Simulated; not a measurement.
# Sn2Zr6, a composed functional: a self-consistent calculation at fixed positions

Program: an electronic-structure code (development build), plane waves with its own PAW datasets. The cell is a known structure type with other elements put in, at an estimated volume, with no exact symmetry. It was generated, and needn't be a real material.

## Input

Lengths are in Å, energies in eV and positions fractional. Keys for the starting density, mixing and convergence are left out.

```yaml
crystal:
  lattice:
    - [5.63276793, 0.00147188, 0.00276027]
    - [0.00147188, 5.62925568, -0.0006066]
    - [0.00276027, -0.0006066, 5.63523242]
  atoms:
    - { symbol: Sn, position: [0.976629, 0.963722, 0.026305] }
    - { symbol: Sn, position: [0.51043, 0.477342, 0.529286] }
    - { symbol: Zr, position: [0.269315, 0.022774, 0.503394] }
    - { symbol: Zr, position: [0.48801, 0.765273, 0.004613] }
    - { symbol: Zr, position: [0.74396, 0.02107, 0.433295] }
    - { symbol: Zr, position: [0.51211, 0.261801, 0.992744] }
    - { symbol: Zr, position: [0.008491, 0.487431, 0.739324] }
    - { symbol: Zr, position: [0.983326, 0.529375, 0.236925] }
kpoints:
  mp_grid: { grid: [3, 3, 3], shift: [0.0, 0.0, 0.0] }
magnetization:
  spin_polarized: false
scf:
  occupations: { method: fermi_dirac, width: 0.027 }
  lower_state_search: "off"
hamiltonian:
  pseudopotentials: { kind: paw }
  xc:
    exchange: { pbe: { weight: 1.0, kappa: 0.583, mu: 0.1917 } }
    correlation: { pbe: { weight: 1.0, beta: 0.0607 } }
basis:
  ecutwfc: 420
```

## Result

- Free energy: -36984.1406 eV per cell, -4623.0176 eV per atom (its zero depends on the PAW datasets)
- Energy extrapolated to zero smearing: -36984.1255 eV per cell
- Valence electrons: 100
- k-points at the start of the run: 14
- Spin: not polarised

Electrons near each atom are the smooth valence density's integral over a sphere (radii in Å: Sn 1.40, Zr 1.40). The spheres may overlap, only waves up to 11 Å⁻¹ are summed, and the values aren't ionic charges.

| Atom | Electrons |
|---|---|
| Sn 1 | 12.55 |
| Sn 2 | 12.49 |
| Zr 3 | 10.12 |
| Zr 4 | 10.14 |
| Zr 5 | 10.25 |
| Zr 6 | 10.16 |
| Zr 7 | 10.09 |
| Zr 8 | 10.17 |

Long-wave Fourier components of the smooth valence density, as its integral over the cell times exp(-iG·r), in electrons:

| h k l | d, Å | Re | Im |
|---|---|---|---|
| 0 0 1 | 5.635 | 1.01 | -3.36 |
| 1 0 0 | 5.633 | -1.65 | 3.10 |
| 0 1 0 | 5.629 | 0.05 | -0.67 |
| 1 0 1 | 3.986 | 10.1 | -1.96 |
| 0 1 -1 | 3.983 | 1.73 | 12.5 |
| 1 1 0 | 3.983 | 3.42 | 5.11 |
| 0 1 1 | 3.982 | 7.53 | -0.73 |
| 1 0 -1 | 3.982 | 0.64 | 5.03 |
| 1 -1 0 | 3.981 | 2.06 | -4.36 |
| 1 1 1 | 3.253 | 4.72 | 2.85 |
| 1 -1 1 | 3.253 | 0.58 | 1.83 |
| 1 1 -1 | 3.252 | -2.05 | 2.83 |
| 1 -1 -1 | 3.250 | -0.91 | 0.98 |
| 0 0 2 | 2.818 | 23.9 | -2.84 |

This state isn't known to be the ground state.
